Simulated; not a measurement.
# Tl3Lu, a composed functional: a self-consistent calculation at fixed positions

Program: an electronic-structure code (development build), plane waves with its own PAW datasets. The cell is disordered. It was generated, and needn't be a real material.

## Input

Lengths are in Å, energies in eV and positions fractional. Keys for the starting density, mixing and convergence are left out.

```yaml
crystal:
  lattice:
    - [5.026952, -0.247953, 0.674301]
    - [0.465662, 4.63463, 0.516067]
    - [0.629694, 0.180277, 4.420587]
  atoms:
    - { symbol: Tl, position: [0.026624, 0.055924, 0.054203] }
    - { symbol: Tl, position: [0.670141, 0.62781, 0.04356] }
    - { symbol: Tl, position: [0.477388, 0.952802, 0.545732] }
    - { symbol: Lu, position: [0.101501, 0.490165, 0.461609] }
kpoints:
  mp_grid: { grid: [4, 4, 4], shift: [0.5, 0.5, 0.0] }
magnetization:
  spin_polarized: false
scf:
  occupations: { method: fermi_dirac }
  lower_state_search: "off"
hamiltonian:
  pseudopotentials: { kind: paw }
  xc: { exchange: r2scan, correlation: pbe }
basis:
  ecutwfc: 500
```

## Result

- Free energy: -49111.0223 eV per cell, -12277.7556 eV per atom (its zero depends on the PAW datasets)
- Energy extrapolated to zero smearing: -49110.9900 eV per cell
- Valence electrons: 64
- k-points at the start of the run: 32
- Spin: not polarised

Electrons near each atom are the smooth valence density's integral over a sphere (radii in Å: Tl 1.40, Lu 1.40). The spheres may overlap, only waves up to 11 Å⁻¹ are summed, and the values aren't ionic charges.

| Atom | Electrons |
|---|---|
| Tl 1 | 11.52 |
| Tl 2 | 11.53 |
| Tl 3 | 11.46 |
| Lu 4 | 22.85 |

Long-wave Fourier components of the smooth valence density, as its integral over the cell times exp(-iG·r), in electrons:

| h k l | d, Å | Re | Im |
|---|---|---|---|
| 1 0 0 | 4.890 | 12.1 | -6.90 |
| 0 1 0 | 4.623 | -9.04 | 5.18 |
| 0 0 1 | 4.255 | -10.8 | -7.80 |
| 1 0 1 | 3.731 | -3.83 | 10.3 |
| 0 1 1 | 3.397 | 12.0 | 7.27 |
| 1 1 0 | 3.397 | -17.9 | -4.72 |
| 1 -1 0 | 3.323 | -6.39 | 12.2 |
| 1 1 1 | 3.142 | 24.6 | -16.4 |
| 0 1 -1 | 2.918 | 11.7 | -3.39 |
| 1 0 -1 | 2.860 | -2.66 | 21.4 |
| 1 -1 1 | 2.712 | 31.3 | -13.8 |
| 1 -1 -1 | 2.535 | 25.0 | -8.83 |
| 2 0 0 | 2.445 | 11.8 | -19.1 |
| 2 0 1 | 2.411 | -12.6 | 6.00 |

This state isn't known to be the ground state.
